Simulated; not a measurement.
# Ge2Se2, PBE: a self-consistent calculation at fixed positions

Program: an electronic-structure code (development build), plane waves with its own PAW datasets. The cell is a known structure type with other elements put in, at an estimated volume. It was generated, and needn't be a real material.

## Input

Lengths are in Å, energies in eV and positions fractional. Keys for the starting density, mixing and convergence are left out.

```yaml
crystal:
  lattice:
    - [2.063827, 3.574654, 0.0]
    - [-2.063827, 3.574654, 0.0]
    - [0.0, 0.0, 6.736379]
  atoms:
    - { symbol: Ge, position: [0.66667, 0.66666, 0.0] }
    - { symbol: Ge, position: [0.33334, 0.33333, 0.5] }
    - { symbol: Se, position: [0.66667, 0.66666, 0.375] }
    - { symbol: Se, position: [0.33334, 0.33333, 0.875] }
kpoints:
  mp_grid: { grid: [5, 5, 3], shift: [0.0, 0.0, 0.5] }
magnetization:
  spin_polarized: false
scf:
  occupations: { method: cold, width: 0.119 }
  lower_state_search: "off"
hamiltonian:
  pseudopotentials: { kind: paw }
  xc: pbe
basis:
  ecutwfc: 420
```

## Result

- Free energy: -19527.3606 eV per cell, -4881.8401 eV per atom (its zero depends on the PAW datasets)
- Energy extrapolated to zero smearing: -19527.3606 eV per cell
- Valence electrons: 60
- k-points at the start of the run: 10
- Spin: not polarised

Electrons near each atom are the smooth valence density's integral over a sphere (radii in Å: Ge 1.40, Se 1.40). The spheres may overlap, only waves up to 11 Å⁻¹ are summed, and the values aren't ionic charges.

| Atom | Electrons |
|---|---|
| Ge 1 | 12.91 |
| Ge 2 | 12.91 |
| Se 3 | 15.21 |
| Se 4 | 15.21 |

Long-wave Fourier components of the smooth valence density, as its integral over the cell times exp(-iG·r), in electrons:

| h k l | d, Å | Re | Im |
|---|---|---|---|
| 0 1 0 | 3.575 | -22.5 | 0.00 |
| 1 0 0 | 3.575 | -22.5 | 0.00 |
| 1 1 0 | 3.575 | -22.5 | 0.00 |
| 0 0 2 | 3.368 | 20.4 | 23.4 |
| 0 1 1 | 3.158 | 13.8 | 3.38 |
| 0 1 -1 | 3.158 | -13.8 | 3.38 |
| 1 0 1 | 3.158 | 13.8 | 3.38 |
| 1 0 -1 | 3.158 | -13.8 | 3.38 |
| 1 1 1 | 3.158 | -13.8 | -3.38 |
| 1 1 -1 | 3.158 | 13.8 | -3.38 |
| 0 1 2 | 2.451 | -8.54 | -9.36 |
| 0 1 -2 | 2.451 | -8.54 | 9.36 |
| 1 0 2 | 2.451 | -8.54 | -9.36 |
| 1 0 -2 | 2.451 | -8.54 | 9.36 |

This state isn't known to be the ground state.
